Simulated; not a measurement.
# ZnBr2, r2SCAN: a self-consistent calculation at fixed positions

Program: an electronic-structure code (development build), plane waves with its own PAW datasets. The cell is a known structure type with other elements put in, at an estimated volume. It was generated, and needn't be a real material.

## Input

Lengths are in Å, energies in eV and positions fractional. Keys for the starting density, mixing and convergence are left out.

```yaml
crystal:
  lattice:
    - [3.915078, 0.0, 0.0]
    - [-1.957539, 3.39056, 0.0]
    - [-1.957539, 1.130187, 5.918378]
  atoms:
    - { symbol: Zn, position: [0.0, 0.0, 0.0] }
    - { symbol: Br, position: [0.25, 0.75, 0.75] }
    - { symbol: Br, position: [0.75, 0.25, 0.25] }
kpoints:
  mp_grid: { grid: [5, 5, 3], shift: [0.0, 0.0, 0.0] }
magnetization:
  spin_polarized: false
scf:
  occupations: { method: fermi_dirac }
  lower_state_search: "off"
hamiltonian:
  pseudopotentials: { kind: paw }
  xc: r2scan
basis:
  ecutwfc: 500
```

## Result

- Free energy: -8914.1795 eV per cell, -2971.3932 eV per atom (its zero depends on the PAW datasets)
- Energy extrapolated to zero smearing: -8914.1795 eV per cell
- Valence electrons: 26
- k-points at the start of the run: 24
- Spin: not polarised

Electrons near each atom are the smooth valence density's integral over a sphere (radii in Å: Zn 1.40, Br 1.40). The spheres may overlap, only waves up to 11 Å⁻¹ are summed, and the values aren't ionic charges.

| Atom | Electrons |
|---|---|
| Zn 1 | 10.84 |
| Br 2 | 6.09 |
| Br 3 | 6.09 |

Long-wave Fourier components of the smooth valence density, as its integral over the cell times exp(-iG·r), in electrons:

| h k l | d, Å | Re | Im |
|---|---|---|---|
| 0 0 1 | 5.918 | 10.6 | 0.00 |
| 1 0 0 | 3.330 | 8.77 | 0.00 |
| 1 -1 -1 | 3.330 | 8.77 | 0.00 |
| 0 1 0 | 3.330 | 8.77 | 0.00 |
| 0 1 1 | 3.167 | 2.28 | 0.00 |
| 1 0 -1 | 3.167 | 2.28 | 0.00 |
| 1 -1 0 | 3.167 | 2.28 | 0.00 |
| 0 0 2 | 2.959 | 2.79 | 0.00 |
| 1 0 1 | 2.694 | 12.4 | 0.00 |
| 1 -1 -2 | 2.694 | 12.4 | 0.00 |
| 0 1 -1 | 2.694 | 12.4 | 0.00 |
| 0 1 2 | 2.452 | 7.38 | 0.00 |
| 1 0 -2 | 2.452 | 7.38 | 0.00 |
| 1 -1 1 | 2.452 | 7.38 | 0.00 |

This state isn't known to be the ground state.
